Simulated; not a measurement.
# CuLi15Cl16, r2SCAN +U: a self-consistent calculation at fixed positions

Program: an electronic-structure code (development build), plane waves with its own PAW datasets. The cell is a crystal's, with a point defect. It was generated, and needn't be a real material.

## Input

Lengths are in Å, energies in eV and positions fractional. Keys for the starting density, mixing and convergence are left out.

```yaml
crystal:
  lattice:
    - [-5.21483188, 5.21483188, 5.21483188]
    - [5.21483188, -5.21483188, 5.21483188]
    - [5.21483188, 5.21483188, -5.21483188]
  atoms:
    - { symbol: Cu, position: [0.0, 0.0, 0.0], spin: 2.0 }
    - { symbol: Li, position: [0.0, 0.25, 0.75] }
    - { symbol: Li, position: [0.0, 0.5, 0.5] }
    - { symbol: Li, position: [0.0, 0.75, 0.25] }
    - { symbol: Li, position: [0.25, 0.0, 0.75] }
    - { symbol: Li, position: [0.25, 0.25, 0.5] }
    - { symbol: Li, position: [0.25, 0.5, 0.25] }
    - { symbol: Li, position: [0.25, 0.75, 0.0] }
    - { symbol: Li, position: [0.5, 0.0, 0.5] }
    - { symbol: Li, position: [0.5, 0.25, 0.25] }
    - { symbol: Li, position: [0.5, 0.5, 0.0] }
    - { symbol: Li, position: [0.5, 0.75, 0.75] }
    - { symbol: Li, position: [0.75, 0.0, 0.25] }
    - { symbol: Li, position: [0.75, 0.25, 0.0] }
    - { symbol: Li, position: [0.75, 0.5, 0.75] }
    - { symbol: Li, position: [0.75, 0.75, 0.5] }
    - { symbol: Cl, position: [0.5, 0.5, 0.5] }
    - { symbol: Cl, position: [0.5, 0.75, 0.25] }
    - { symbol: Cl, position: [0.5, 0.0, 0.0] }
    - { symbol: Cl, position: [0.5, 0.25, 0.75] }
    - { symbol: Cl, position: [0.75, 0.5, 0.25] }
    - { symbol: Cl, position: [0.75, 0.75, 0.0] }
    - { symbol: Cl, position: [0.75, 0.0, 0.75] }
    - { symbol: Cl, position: [0.75, 0.25, 0.5] }
    - { symbol: Cl, position: [0.0, 0.5, 0.0] }
    - { symbol: Cl, position: [0.0, 0.75, 0.75] }
    - { symbol: Cl, position: [0.0, 0.0, 0.5] }
    - { symbol: Cl, position: [0.0, 0.25, 0.25] }
    - { symbol: Cl, position: [0.25, 0.5, 0.75] }
    - { symbol: Cl, position: [0.25, 0.75, 0.5] }
    - { symbol: Cl, position: [0.25, 0.0, 0.25] }
    - { symbol: Cl, position: [0.25, 0.25, 0.0] }
kpoints:
  mp_grid: { grid: [3, 3, 3], shift: [0.5, 0.5, 0.5] }
magnetization:
  spin_polarized: true
scf:
  occupations: { method: fermi_dirac, width: 0.0526 }
hamiltonian:
  pseudopotentials: { kind: paw }
  xc: r2scan
  hubbard:
    projectors: all-electron-ortho-atomic
    sites: [{ species: Cu, l: d, u_eff: 2.58 }]
basis:
  ecutwfc: 500
total_charge: 2
```

## Result

- Free energy: -27110.8945 eV per cell, -847.2155 eV per atom (its zero depends on the PAW datasets)
- Energy extrapolated to zero smearing: -27110.8347 eV per cell
- Valence electrons: 174
- k-points at the start of the run: 14 (the crystal's symmetry wasn't imposed)
- Spin: collinear
- Total spin moment of the cell: about 1.5 μB

Electrons near each atom are the smooth valence density's integral over a sphere (radii in Å: Cu 1.40, Li 1.40, Cl 1.28). The spheres may overlap, only waves up to 11 Å⁻¹ are summed, and the values aren't ionic charges. The spin moments are the program's own, from other spheres that don't overlap.

| Atom | Electrons | Spin moment, μB |
|---|---|---|
| Cu 1 | 17.84 | 0.64 |
| Li 2 | 2.55 | 0.00 |
| Li 3 | 2.54 | 0.00 |
| Li 4 | 2.55 | 0.00 |
| Li 5 | 2.55 | 0.00 |
| Li 6 | 2.55 | 0.00 |
| Li 7 | 2.55 | 0.00 |
| Li 8 | 2.55 | 0.00 |
| Li 9 | 2.54 | 0.00 |
| Li 10 | 2.55 | 0.00 |
| Li 11 | 2.54 | 0.01 |
| Li 12 | 2.55 | 0.00 |
| Li 13 | 2.55 | 0.00 |
| Li 14 | 2.55 | 0.00 |
| Li 15 | 2.55 | 0.00 |
| Li 16 | 2.55 | 0.00 |
| Cl 17 | 6.22 | 0.02 |
| Cl 18 | 6.22 | 0.03 |
| Cl 19 | 6.22 | 0.02 |
| Cl 20 | 6.22 | 0.03 |
| Cl 21 | 6.22 | 0.03 |
| Cl 22 | 6.19 | 0.11 |
| Cl 23 | 6.21 | 0.07 |
| Cl 24 | 6.21 | 0.04 |
| Cl 25 | 6.22 | 0.02 |
| Cl 26 | 6.21 | 0.07 |
| Cl 27 | 6.22 | 0.02 |
| Cl 28 | 6.21 | 0.07 |
| Cl 29 | 6.22 | 0.03 |
| Cl 30 | 6.21 | 0.04 |
| Cl 31 | 6.21 | 0.07 |
| Cl 32 | 6.19 | 0.11 |

Eigenvalues of the Hubbard occupation matrices (spin up; spin down):

- Cu 1 3d: 0.99 0.99 1.00 1.00 1.00; 0.46 0.94 1.00 1.00 1.00

Long-wave Fourier components of the smooth valence density, as its integral over the cell times exp(-iG·r), in electrons:

| h k l | d, Å | Re | Im |
|---|---|---|---|
| 0 0 1 | 7.375 | 15.2 | 0.00 |
| 0 1 0 | 7.375 | 15.2 | 0.00 |
| 0 1 -1 | 7.375 | 15.2 | 0.00 |
| 1 0 0 | 7.375 | 15.2 | 0.00 |
| 1 0 -1 | 7.375 | 15.2 | 0.00 |
| 1 -1 0 | 7.375 | 15.2 | 0.00 |
| 1 1 -1 | 5.215 | 14.5 | 0.00 |
| 1 -1 1 | 5.215 | 14.4 | 0.00 |
| 1 -1 -1 | 5.215 | 14.4 | 0.00 |
| 0 1 1 | 4.258 | 14.1 | 0.00 |
| 0 1 -2 | 4.258 | 14.1 | 0.00 |
| 1 0 1 | 4.258 | 14.1 | 0.00 |
| 1 0 -2 | 4.258 | 14.1 | 0.00 |
| 1 -2 0 | 4.258 | 14.1 | 0.00 |

This state isn't known to be the ground state.
